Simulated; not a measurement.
# PtO5, PBE: a self-consistent calculation at fixed positions

Program: an electronic-structure code (development build), plane waves with its own PAW datasets. The system is an isolated atom, molecule or cluster in a periodic box.

## Input

Lengths are in Å, energies in eV and positions fractional. Keys for the starting density, mixing and convergence are left out.

```yaml
crystal:
  lattice:
    - [10.719784, 0.0, 0.0]
    - [0.0, 10.446254, 0.0]
    - [0.0, 0.0, 11.258167]
  atoms:
    - { symbol: Pt, position: [0.49206488, 0.471213336, 0.505800235] }
    - { symbol: O, position: [0.366909232, 0.376516579, 0.531348036] }
    - { symbol: O, position: [0.633090768, 0.382927467, 0.507899048] }
    - { symbol: O, position: [0.496709725, 0.623483421, 0.472372954] }
    - { symbol: O, position: [0.50830298, 0.493875686, 0.650636949] }
    - { symbol: O, position: [0.496037147, 0.421940852, 0.349363051] }
kpoints:
  mp_grid: { grid: [1, 1, 1], shift: [0.0, 0.0, 0.0] }
magnetization:
  spin_polarized: false
scf:
  occupations: { method: fermi_dirac }
  lower_state_search: "off"
hamiltonian:
  pseudopotentials: { kind: paw }
  xc: pbe
basis:
  ecutwfc: 420
```

## Result

- Free energy: -15341.7267 eV per cell, -2556.9545 eV per atom (its zero depends on the PAW datasets)
- Energy extrapolated to zero smearing: -15341.6411 eV per cell
- Valence electrons: 48
- k-points at the start of the run: 1
- Spin: not polarised

Electrons near each atom are the smooth valence density's integral over a sphere (radii in Å: Pt 1.40, O 0.95). The spheres may overlap, only waves up to 11 Å⁻¹ are summed, and the values aren't ionic charges.

| Atom | Electrons |
|---|---|
| Pt 1 | 19.87 |
| O 2 | 5.69 |
| O 3 | 5.57 |
| O 4 | 5.79 |
| O 5 | 5.74 |
| O 6 | 5.48 |

Long-wave Fourier components of the smooth valence density, as its integral over the cell times exp(-iG·r), in electrons:

| h k l | d, Å | Re | Im |
|---|---|---|---|
| 0 0 1 | 11.258 | -41.3 | 1.00 |
| 1 0 0 | 10.720 | -42.4 | -0.74 |
| 0 1 0 | 10.446 | -40.3 | -10.1 |
| 1 0 1 | 7.763 | 36.3 | 0.23 |
| 1 0 -1 | 7.763 | 35.7 | 1.20 |
| 0 1 1 | 7.658 | 34.1 | 7.07 |
| 0 1 -1 | 7.658 | 34.6 | 9.90 |
| 1 1 0 | 7.481 | 35.9 | 7.61 |
| 1 -1 0 | 7.481 | 36.3 | -6.56 |
| 1 1 1 | 6.231 | -29.8 | -5.56 |
| 1 1 -1 | 6.231 | -30.8 | -6.83 |
| 1 -1 1 | 6.231 | -31.2 | 6.54 |
| 1 -1 -1 | 6.231 | -29.9 | 3.70 |
| 0 0 2 | 5.629 | 26.9 | -1.83 |

This state isn't known to be the ground state.
